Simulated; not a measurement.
# O6Cu4Sr2, PBE +U: a self-consistent calculation at fixed positions

Program: an electronic-structure code (development build), plane waves with its own PAW datasets. The cell matches entry 4124613 of the Crystallography Open Database, at 0.976 times its volume per atom.

## Input

Lengths are in Å, energies in eV and positions fractional. Keys for the starting density, mixing and convergence are left out.

```yaml
crystal:
  lattice:
    - [1.94946696, 5.73385177, 0.0]
    - [3.89893391, -11.46770355, 0.0]
    - [0.0, 0.0, -3.4638457]
  atoms:
    - { symbol: O, position: [0.5, 0.25, 0.0] }
    - { symbol: O, position: [0.5, 0.75, 0.0] }
    - { symbol: Cu, position: [0.3342, 0.3329, 0.0], spin: 1.0 }
    - { symbol: Cu, position: [0.3342, 0.8329, 0.0], spin: 1.0 }
    - { symbol: Cu, position: [0.6658, 0.1671, 0.0], spin: 1.0 }
    - { symbol: Cu, position: [0.6658, 0.6671, 0.0], spin: 1.0 }
    - { symbol: O, position: [0.1699, 0.41505, 0.0] }
    - { symbol: O, position: [0.1699, 0.91505, 0.0] }
    - { symbol: O, position: [0.8301, 0.08495, 0.0] }
    - { symbol: O, position: [0.8301, 0.58495, 0.0] }
    - { symbol: Sr, position: [0.0, 0.0, 0.5] }
    - { symbol: Sr, position: [0.0, 0.5, 0.5] }
kpoints:
  mp_grid: { grid: [5, 3, 5], shift: [0.5, 0.5, 0.0] }
magnetization:
  spin_polarized: true
scf:
  occupations: { method: cold, width: 0.1948 }
hamiltonian:
  pseudopotentials: { kind: paw }
  xc: pbe
  hubbard:
    projectors: all-electron-ortho-atomic
    sites: [{ species: Cu, l: d, u_eff: 1.21 }]
basis:
  ecutwfc: 420
```

## Result

- Free energy: -36993.5996 eV per cell, -3082.8000 eV per atom (its zero depends on the PAW datasets)
- Energy extrapolated to zero smearing: -36993.5996 eV per cell
- Valence electrons: 132
- k-points at the start of the run: 38 (the crystal's symmetry wasn't imposed)
- Spin: collinear
- Total spin moment of the cell: about 0.0 μB

Electrons near each atom are the smooth valence density's integral over a sphere (radii in Å: O 0.95, Cu 1.40, Sr 1.40). The spheres may overlap, only waves up to 11 Å⁻¹ are summed, and the values aren't ionic charges. The spin moments are the program's own, from other spheres that don't overlap.

| Atom | Electrons | Spin moment, μB |
|---|---|---|
| O 1 | 5.71 | 0.00 |
| O 2 | 5.71 | 0.00 |
| Cu 3 | 19.29 | 0.38 |
| Cu 4 | 19.29 | -0.38 |
| Cu 5 | 19.29 | -0.38 |
| Cu 6 | 19.29 | 0.38 |
| O 7 | 5.68 | 0.06 |
| O 8 | 5.68 | -0.06 |
| O 9 | 5.68 | -0.06 |
| O 10 | 5.68 | 0.06 |
| Sr 11 | 8.17 | 0.00 |
| Sr 12 | 8.17 | 0.00 |

Long-wave Fourier components of the smooth valence density, as its integral over the cell times exp(-iG·r), in electrons:

| h k l | d, Å | Re | Im |
|---|---|---|---|
| 1 -2 0 | 5.734 | -19.4 | 0.00 |
| 0 2 0 | 3.691 | -20.4 | 0.00 |
| 1 0 0 | 3.691 | -20.4 | 0.00 |
| 0 0 1 | 3.464 | 79.5 | 0.00 |
| 1 -2 1 | 2.965 | -37.8 | 0.00 |
| 1 -2 -1 | 2.965 | -37.8 | 0.00 |
| 2 -4 0 | 2.867 | -19.2 | 0.00 |
| 1 -4 0 | 2.730 | 38.3 | 0.00 |
| 2 -2 0 | 2.730 | 38.3 | 0.00 |
| 0 2 1 | 2.526 | -34.5 | 0.00 |
| 0 2 -1 | 2.526 | -34.5 | 0.00 |
| 1 0 1 | 2.526 | -34.5 | 0.00 |
| 1 0 -1 | 2.526 | -34.5 | 0.00 |
| 2 -4 1 | 2.209 | -30.3 | 0.00 |

This state isn't known to be the ground state.
